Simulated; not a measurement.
# P4Fe4Se12Ni, r2SCAN +U: a self-consistent calculation at fixed positions

Program: an electronic-structure code (development build), plane waves with its own PAW datasets. The cell is a crystal's, with a point defect. It was generated, and needn't be a real material.

## Input

Lengths are in Å, energies in eV and positions fractional. Keys for the starting density, mixing and convergence are left out.

```yaml
crystal:
  lattice:
    - [6.455796, 3.649154, -6.792887]
    - [-3.263187, 5.520995, -0.007596]
    - [3.218945, 1.805548, 6.77396]
  atoms:
    - { symbol: P, position: [0.444654, 0.991837, 0.127267] }
    - { symbol: P, position: [0.94313, 0.50581, 0.614644] }
    - { symbol: Fe, position: [0.16383, 0.018302, 0.667731], spin: 4.0 }
    - { symbol: Fe, position: [0.674662, 0.514708, 0.167361], spin: 4.0 }
    - { symbol: Fe, position: [0.333322, 0.470579, 0.834974], spin: 4.0 }
    - { symbol: Fe, position: [0.834031, 0.002394, 0.330955], spin: 4.0 }
    - { symbol: Se, position: [0.383371, 0.645982, 0.135589] }
    - { symbol: Se, position: [0.906484, 0.160313, 0.639171] }
    - { symbol: Se, position: [0.095353, 0.652118, 0.833478] }
    - { symbol: Se, position: [0.601381, 0.180735, 0.343555] }
    - { symbol: Se, position: [0.248047, 0.193796, 0.98876] }
    - { symbol: Se, position: [0.741808, 0.671632, 0.491223] }
    - { symbol: P, position: [0.053018, 0.48272, 0.376088] }
    - { symbol: P, position: [0.54966, 0.997383, 0.888059] }
    - { symbol: Se, position: [0.07805, 0.831399, 0.321821] }
    - { symbol: Se, position: [0.575435, 0.326483, 0.825152] }
    - { symbol: Se, position: [0.434173, 0.832576, 0.665443] }
    - { symbol: Se, position: [0.931034, 0.343653, 0.156221] }
    - { symbol: Se, position: [0.24775, 0.328464, 0.479361] }
    - { symbol: Se, position: [0.757224, 0.844601, 0.005225] }
    - { symbol: Ni, position: [0.309571, 0.950694, 0.321195], spin: 2.0 }
kpoints:
  mp_grid: { grid: [2, 3, 3], shift: [0.5, 0.5, 0.0] }
magnetization:
  spin_polarized: true
scf:
  occupations: { method: fermi_dirac, width: 0.0179 }
hamiltonian:
  pseudopotentials: { kind: paw }
  xc: r2scan
  hubbard:
    projectors: all-electron-ortho-atomic
    sites:
      - { species: Fe, l: d, u_eff: 5.06 }
      - { species: Ni, l: d, u_eff: 2.93 }
basis:
  ecutwfc: 500
```

## Result

- Free energy: -92560.2513 eV per cell, -4407.6310 eV per atom (its zero depends on the PAW datasets)
- Energy extrapolated to zero smearing: -92560.2513 eV per cell
- Valence electrons: 294
- k-points at the start of the run: 9
- Spin: collinear

Electrons near each atom are the smooth valence density's integral over a sphere (radii in Å: P 1.39, Fe 1.40, Se 1.40, Ni 1.38). The spheres may overlap, only waves up to 11 Å⁻¹ are summed, and the values aren't ionic charges. The spin moments are the program's own, from other spheres that don't overlap.

| Atom | Electrons | Spin moment, μB |
|---|---|---|
| P 1 | 4.82 | -0.08 |
| P 2 | 4.82 | 0.01 |
| Fe 3 | 14.80 | 3.69 |
| Fe 4 | 14.82 | 3.67 |
| Fe 5 | 15.12 | 3.53 |
| Fe 6 | 15.01 | 3.60 |
| Se 7 | 15.13 | -0.04 |
| Se 8 | 15.13 | 0.02 |
| Se 9 | 15.13 | 0.01 |
| Se 10 | 15.06 | -0.05 |
| Se 11 | 15.12 | -0.04 |
| Se 12 | 15.05 | 0.02 |
| P 13 | 5.17 | 0.01 |
| P 14 | 5.02 | 0.01 |
| Se 15 | 15.14 | 0.03 |
| Se 16 | 15.13 | 0.02 |
| Se 17 | 15.21 | 0.02 |
| Se 18 | 15.28 | 0.02 |
| Se 19 | 15.16 | 0.03 |
| Se 20 | 15.09 | 0.02 |
| Ni 21 | 17.42 | 0.73 |

Long-wave Fourier components of the smooth valence density, as its integral over the cell times exp(-iG·r), in electrons:

| h k l | d, Å | Re | Im |
|---|---|---|---|
| 1 0 0 | 9.761 | -3.72 | -17.0 |
| 0 0 1 | 7.487 | -6.41 | -17.2 |
| 1 0 -1 | 6.780 | -46.7 | 1.17 |
| 0 1 0 | 6.412 | 11.9 | -1.53 |
| 1 -1 0 | 5.401 | 9.12 | -4.98 |
| 1 0 1 | 5.351 | 5.54 | -4.05 |
| 1 1 0 | 5.318 | 8.66 | -7.54 |
| 0 1 -1 | 4.908 | -37.4 | 12.6 |
| 2 0 0 | 4.880 | -34.6 | 9.32 |
| 0 1 1 | 4.833 | -21.7 | -10.9 |
| 1 1 -1 | 4.664 | 10.9 | 14.4 |
| 1 -1 -1 | 4.653 | 15.5 | -2.70 |
| 2 0 -1 | 4.629 | -8.62 | -17.3 |
| 1 -1 1 | 4.150 | -7.17 | 16.6 |

This state isn't known to be the ground state.
